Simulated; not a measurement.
# CuBr, BLYP: a self-consistent calculation at fixed positions

Program: an electronic-structure code (development build), plane waves with its own PAW datasets. The cell is a known structure type with other elements put in, at an estimated volume. It was generated, and needn't be a real material.

## Input

Lengths are in Å, energies in eV and positions fractional. Keys for the starting density, mixing and convergence are left out.

```yaml
crystal:
  lattice:
    - [0.0, 2.816179, 2.816179]
    - [2.816179, 0.0, 2.816179]
    - [2.816179, 2.816179, 0.0]
  atoms:
    - { symbol: Cu, position: [0.0, 0.0, 0.0] }
    - { symbol: Br, position: [0.25, 0.25, 0.25] }
kpoints:
  mp_grid: { grid: [6, 6, 6], shift: [0.0, 0.0, 0.0] }
magnetization:
  spin_polarized: false
scf:
  occupations: { method: fermi_dirac }
  lower_state_search: "off"
hamiltonian:
  pseudopotentials: { kind: paw }
  xc: blyp
basis:
  ecutwfc: 420
```

## Result

- Free energy: -9429.5679 eV per cell, -4714.7839 eV per atom (its zero depends on the PAW datasets)
- Energy extrapolated to zero smearing: -9429.5673 eV per cell
- Valence electrons: 26
- k-points at the start of the run: 16
- Spin: not polarised

Electrons near each atom are the smooth valence density's integral over a sphere (radii in Å: Cu 1.40, Br 1.40). The spheres may overlap, only waves up to 11 Å⁻¹ are summed, and the values aren't ionic charges.

| Atom | Electrons |
|---|---|
| Cu 1 | 18.46 |
| Br 2 | 6.26 |

Long-wave Fourier components of the smooth valence density, as its integral over the cell times exp(-iG·r), in electrons:

| h k l | d, Å | Re | Im |
|---|---|---|---|
| 0 0 1 | 3.252 | 15.1 | -3.26 |
| 0 1 0 | 3.252 | 15.1 | -3.26 |
| 1 0 0 | 3.252 | 15.1 | -3.26 |
| 1 1 1 | 3.252 | 15.1 | 3.26 |
| 0 1 1 | 2.816 | 11.7 | 0.00 |
| 1 0 1 | 2.816 | 11.7 | 0.00 |
| 1 1 0 | 2.816 | 11.7 | 0.00 |
| 0 1 -1 | 1.991 | 12.2 | 0.00 |
| 1 0 -1 | 1.991 | 12.2 | 0.00 |
| 1 1 2 | 1.991 | 12.2 | 0.00 |
| 1 2 1 | 1.991 | 12.2 | 0.00 |
| 1 -1 0 | 1.991 | 12.2 | 0.00 |
| 2 1 1 | 1.991 | 12.2 | 0.00 |
| 0 1 2 | 1.698 | 9.92 | 0.17 |

This state isn't known to be the ground state.
